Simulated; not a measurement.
# As2F6, HSE06: a self-consistent calculation at fixed positions

Program: an electronic-structure code (development build), plane waves with its own PAW datasets. The cell is a known structure type with other elements put in, then strained and with its atoms displaced. It was generated, and needn't be a real material.

## Input

Lengths are in Å, energies in eV and positions fractional. Keys for the starting density, mixing and convergence are left out.

```yaml
crystal:
  lattice:
    - [2.17369, -1.78934, -4.284358]
    - [-0.020663, 2.85097, -4.280635]
    - [3.553434, 4.627433, 0.023404]
  atoms:
    - { symbol: As, position: [0.199211, 0.579834, 0.612087] }
    - { symbol: As, position: [0.815007, 0.400029, 0.389215] }
    - { symbol: F, position: [0.475853, 0.814805, 0.228352] }
    - { symbol: F, position: [0.75786, 0.185586, 0.258624] }
    - { symbol: F, position: [0.084579, 0.466565, 0.272814] }
    - { symbol: F, position: [0.552144, 0.192562, 0.740059] }
    - { symbol: F, position: [0.25137, 0.807852, 0.771929] }
    - { symbol: F, position: [0.903136, 0.486377, 0.754268] }
kpoints:
  mp_grid: { grid: [3, 3, 2], shift: [0, 0, 0] }
magnetization:
  spin_polarized: false
scf:
  occupations: { method: fermi_dirac }
hamiltonian:
  pseudopotentials: { kind: paw }
  xc: hse06
basis:
  ecutwfc: 420
```

## Result

The hybrid ran on the mesh above. Its free energy and density were then corrected to a 4×5×4 mesh, by adding the change that a PBE run showed between the two meshes.

- Free energy: -14560.1714 eV per cell, -1820.0214 eV per atom (its zero depends on the PAW datasets)
- Valence electrons: 72
- k-points at the start of the run: 10
- Spin: not polarised

Electrons near each atom are the smooth valence density's integral over a sphere (radii in Å: As 1.40, F 0.96). The spheres may overlap, only waves up to 11 Å⁻¹ are summed, and the values aren't ionic charges.

| Atom | Electrons |
|---|---|
| As 1 | 14.78 |
| As 2 | 15.96 |
| F 3 | 6.80 |
| F 4 | 6.82 |
| F 5 | 6.84 |
| F 6 | 6.81 |
| F 7 | 6.71 |
| F 8 | 6.70 |

Long-wave Fourier components of the smooth valence density, as its integral over the cell times exp(-iG·r), in electrons:

| h k l | d, Å | Re | Im |
|---|---|---|---|
| 0 0 1 | 5.004 | -18.7 | 0.20 |
| 1 1 0 | 4.287 | 4.00 | -1.96 |
| 0 1 1 | 4.276 | 7.39 | 2.17 |
| 1 0 0 | 4.225 | 7.08 | 1.16 |
| 1 0 -1 | 3.864 | -23.2 | 0.10 |
| 0 1 0 | 3.820 | -21.5 | -2.95 |
| 1 1 1 | 3.792 | -18.0 | 0.10 |
| 1 1 -1 | 2.897 | 11.3 | -3.49 |
| 0 1 2 | 2.878 | 9.73 | 0.33 |
| 1 0 1 | 2.829 | 7.30 | -1.38 |
| 1 2 1 | 2.571 | 1.35 | 0.92 |
| 1 -1 -1 | 2.566 | -0.14 | -0.50 |
| 2 1 0 | 2.562 | 8.76 | -1.18 |
| 1 0 -2 | 2.517 | 16.9 | -5.29 |

This state isn't known to be the ground state.
